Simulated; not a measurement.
# O2Dy4Mn4Bi4, r2SCAN: a self-consistent calculation at fixed positions

Program: an electronic-structure code (development build), plane waves with its own PAW datasets. The cell is a known structure type with other elements put in, then strained and with its atoms displaced. It was generated, and needn't be a real material.

## Input

Lengths are in Å, energies in eV and positions fractional. Keys for the starting density, mixing and convergence are left out.

```yaml
crystal:
  lattice:
    - [2.287297, 3.935588, 0.038518]
    - [-2.347048, 3.970085, 0.030875]
    - [0.031979, 0.167637, 19.302006]
  atoms:
    - { symbol: O, position: [0.294964, 0.330727, 0.745818] }
    - { symbol: O, position: [0.687543, 0.651903, 0.247264] }
    - { symbol: Dy, position: [0.995372, 0.044459, 0.002237] }
    - { symbol: Dy, position: [0.997481, 0.984335, 0.504235] }
    - { symbol: Mn, position: [0.36831, 0.267568, 0.650731] }
    - { symbol: Mn, position: [0.68984, 0.653897, 0.157122] }
    - { symbol: Mn, position: [0.320546, 0.365655, 0.841085] }
    - { symbol: Mn, position: [0.672504, 0.67258, 0.337425] }
    - { symbol: Bi, position: [0.361789, 0.322443, 0.390653] }
    - { symbol: Bi, position: [0.652043, 0.654114, 0.89202] }
    - { symbol: Bi, position: [0.258061, 0.363234, 0.110199] }
    - { symbol: Bi, position: [0.656877, 0.666829, 0.618089] }
    - { symbol: Dy, position: [0.002534, 0.016167, 0.239965] }
    - { symbol: Dy, position: [0.036722, 0.962788, 0.752327] }
kpoints:
  mp_grid: { grid: [5, 5, 1], shift: [0.0, 0.5, 0.5] }
magnetization:
  spin_polarized: false
scf:
  occupations: { method: fermi_dirac, width: 0.0126 }
hamiltonian:
  pseudopotentials: { kind: paw }
  xc: r2scan
basis:
  ecutwfc: 500
```

## Result

- Free energy: -108849.3792 eV per cell, -7774.9557 eV per atom (its zero depends on the PAW datasets)
- Energy extrapolated to zero smearing: -108849.3517 eV per cell
- Valence electrons: 212
- k-points at the start of the run: 13
- Spin: not polarised

Electrons near each atom are the smooth valence density's integral over a sphere (radii in Å: O 0.95, Dy 1.40, Mn 1.40, Bi 1.40). The spheres may overlap, only waves up to 11 Å⁻¹ are summed, and the values aren't ionic charges.

| Atom | Electrons |
|---|---|
| O 1 | 5.70 |
| O 2 | 5.81 |
| Dy 3 | 17.71 |
| Dy 4 | 17.68 |
| Mn 5 | 14.70 |
| Mn 6 | 15.09 |
| Mn 7 | 14.63 |
| Mn 8 | 14.86 |
| Bi 9 | 12.91 |
| Bi 10 | 12.96 |
| Bi 11 | 13.04 |
| Bi 12 | 13.01 |
| Dy 13 | 17.75 |
| Dy 14 | 17.74 |

Long-wave Fourier components of the smooth valence density, as its integral over the cell times exp(-iG·r), in electrons:

| h k l | d, Å | Re | Im |
|---|---|---|---|
| 0 0 1 | 19.300 | 1.84 | 0.22 |
| 0 0 2 | 9.650 | -24.8 | -5.11 |
| 0 0 3 | 6.433 | -2.31 | 2.01 |
| 0 0 4 | 4.825 | -3.86 | 1.31 |
| 0 1 0 | 4.024 | 9.26 | -1.12 |
| 1 0 0 | 3.972 | 13.8 | -2.23 |
| 1 1 0 | 3.952 | 7.05 | -6.44 |
| 0 1 1 | 3.944 | 9.90 | 0.86 |
| 0 1 -1 | 3.935 | -22.1 | -5.27 |
| 1 0 1 | 3.899 | 32.8 | -6.39 |
| 1 1 1 | 3.885 | -19.7 | -5.31 |
| 1 0 -1 | 3.881 | -17.2 | 3.72 |
| 0 0 5 | 3.860 | 5.46 | -0.89 |
| 1 1 -1 | 3.858 | 21.5 | -10.1 |

This state isn't known to be the ground state.
